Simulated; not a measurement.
# SnB2O6Mg, RPBE: a self-consistent calculation at fixed positions

Program: an electronic-structure code (development build), plane waves with its own PAW datasets. The cell is a crystal's, with a point defect. It was generated, and needn't be a real material.

## Input

Lengths are in Å, energies in eV and positions fractional. Keys for the starting density, mixing and convergence are left out.

```yaml
crystal:
  lattice:
    - [2.381189, 4.19556, -0.119401]
    - [-2.326687, 4.164093, -0.079945]
    - [-2.386571, 1.255853, 5.087783]
  atoms:
    - { symbol: Sn, position: [0.502282, 0.989985, 0.505147] }
    - { symbol: B, position: [0.267271, 0.468962, 0.805429] }
    - { symbol: O, position: [0.73879, 0.534924, 0.188074] }
    - { symbol: O, position: [0.518535, 0.238566, 0.728891] }
    - { symbol: O, position: [0.237333, 0.779995, 0.732932] }
    - { symbol: O, position: [0.973643, 0.506676, 0.732419] }
    - { symbol: O, position: [0.477966, 0.746103, 0.261505] }
    - { symbol: O, position: [0.767887, 0.20542, 0.260076] }
    - { symbol: B, position: [0.019628, 0.498127, 0.257117] }
    - { symbol: Mg, position: [0.987098, 0.016233, 0.992114] }
kpoints:
  mp_grid: { grid: [5, 5, 4], shift: [0.0, 0.0, 0.0] }
magnetization:
  spin_polarized: false
scf:
  occupations: { method: cold, width: 0.1135 }
  lower_state_search: "off"
hamiltonian:
  pseudopotentials: { kind: paw }
  xc: rpbe
basis:
  ecutwfc: 420
```

## Result

- Free energy: -11680.5602 eV per cell, -1168.0560 eV per atom (its zero depends on the PAW datasets)
- Energy extrapolated to zero smearing: -11680.5606 eV per cell
- Valence electrons: 66
- k-points at the start of the run: 51
- Spin: not polarised

Electrons near each atom are the smooth valence density's integral over a sphere (radii in Å: Sn 1.40, B 1.15, O 0.95, Mg 1.40). The spheres may overlap, only waves up to 11 Å⁻¹ are summed, and the values aren't ionic charges.

| Atom | Electrons |
|---|---|
| Sn 1 | 12.51 |
| B 2 | 5.76 |
| O 3 | 6.27 |
| O 4 | 5.93 |
| O 5 | 5.96 |
| O 6 | 5.92 |
| O 7 | 5.88 |
| O 8 | 5.83 |
| B 9 | 3.96 |
| Mg 10 | 9.33 |

Long-wave Fourier components of the smooth valence density, as the integral over the cell of the density times exp(-iG·r), in electrons:

| h k l | d, Å | Re | Im |
|---|---|---|---|
| 0 0 1 | 5.096 | -2.63 | 1.26 |
| 1 1 0 | 4.078 | 1.40 | -3.38 |
| 1 0 0 | 3.944 | -4.51 | 4.09 |
| 0 1 1 | 3.932 | -2.44 | -0.70 |
| 1 0 -1 | 3.687 | 4.06 | -1.03 |
| 0 1 0 | 3.612 | 6.80 | 0.87 |
| 1 1 1 | 3.594 | 3.27 | -4.05 |
| 1 1 -1 | 2.889 | 25.4 | 1.66 |
| 0 1 2 | 2.776 | 21.7 | 2.06 |
| 1 0 1 | 2.752 | 25.2 | 4.84 |
| 0 0 2 | 2.548 | -10.3 | -3.44 |
| 1 0 -2 | 2.501 | -0.41 | -2.21 |
| 0 1 -1 | 2.458 | -2.48 | -0.53 |
| 1 1 2 | 2.413 | -4.76 | 2.98 |

This state isn't known to be the ground state.
